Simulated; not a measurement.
# Cd2I4, a composed functional: a self-consistent calculation at fixed positions

Program: an electronic-structure code (development build), plane waves with its own PAW datasets. The cell is a slab in vacuum. It was generated, and needn't be a real material.

## Input

Lengths are in Å, energies in eV and positions fractional. Keys for the starting density, mixing and convergence are left out.

```yaml
crystal:
  lattice:
    - [7.13011, 0.0, 0.0]
    - [-0.018254, 3.998871, 0.0]
    - [0.0, 0.0, 15.812856]
  atoms:
    - { symbol: Cd, position: [0.006931, 0.083291, 0.032781] }
    - { symbol: Cd, position: [0.909567, 0.501664, 0.287578] }
    - { symbol: I, position: [0.267756, 0.546324, 0.123738] }
    - { symbol: I, position: [0.187784, 0.146014, 0.356816] }
    - { symbol: I, position: [0.718392, 0.110252, 0.209013] }
    - { symbol: I, position: [0.621742, 0.470133, 0.459074] }
kpoints:
  mp_grid: { grid: [3, 5, 1], shift: [0.5, 0.0, 0.0] }
magnetization:
  spin_polarized: false
scf:
  occupations: { method: gaussian, width: 0.1616 }
  lower_state_search: "off"
hamiltonian:
  pseudopotentials: { kind: paw }
  xc:
    exchange: { pbe: { weight: 1.0, kappa: 1.145, mu: 0.1684 } }
    correlation: pbesol
basis:
  ecutwfc: 420
```

## Result

- Free energy: -46365.3542 eV per cell, -7727.5590 eV per atom (its zero depends on the PAW datasets)
- Energy extrapolated to zero smearing: -46365.2976 eV per cell
- Valence electrons: 108
- k-points at the start of the run: 8
- Spin: not polarised

Electrons near each atom are the smooth valence density's integral over a sphere (radii in Å: Cd 1.40, I 1.40). The spheres may overlap, only waves up to 11 Å⁻¹ are summed, and the values aren't ionic charges.

| Atom | Electrons |
|---|---|
| Cd 1 | 18.49 |
| Cd 2 | 18.80 |
| I 3 | 15.04 |
| I 4 | 15.07 |
| I 5 | 15.20 |
| I 6 | 14.94 |

Long-wave Fourier components of the smooth valence density, as its integral over the cell times exp(-iG·r), in electrons:

| h k l | d, Å | Re | Im |
|---|---|---|---|
| 0 0 1 | 15.813 | 4.15 | -68.1 |
| 0 0 2 | 7.906 | -2.74 | 0.50 |
| 1 0 0 | 7.130 | 23.8 | 5.21 |
| 1 0 1 | 6.500 | 23.7 | -27.6 |
| 1 0 -1 | 6.500 | 14.2 | 4.80 |
| 1 0 2 | 5.295 | -8.71 | -6.90 |
| 1 0 -2 | 5.295 | -1.00 | -12.5 |
| 0 0 3 | 5.271 | 8.30 | -12.9 |
| 1 0 3 | 4.239 | 11.4 | -7.52 |
| 1 0 -3 | 4.239 | 59.5 | -16.5 |
| 0 1 0 | 3.999 | -9.10 | -24.3 |
| 0 0 4 | 3.953 | 9.04 | -8.91 |
| 0 1 1 | 3.877 | 2.95 | 9.77 |
| 0 1 -1 | 3.877 | 32.4 | -7.44 |

This state isn't known to be the ground state.
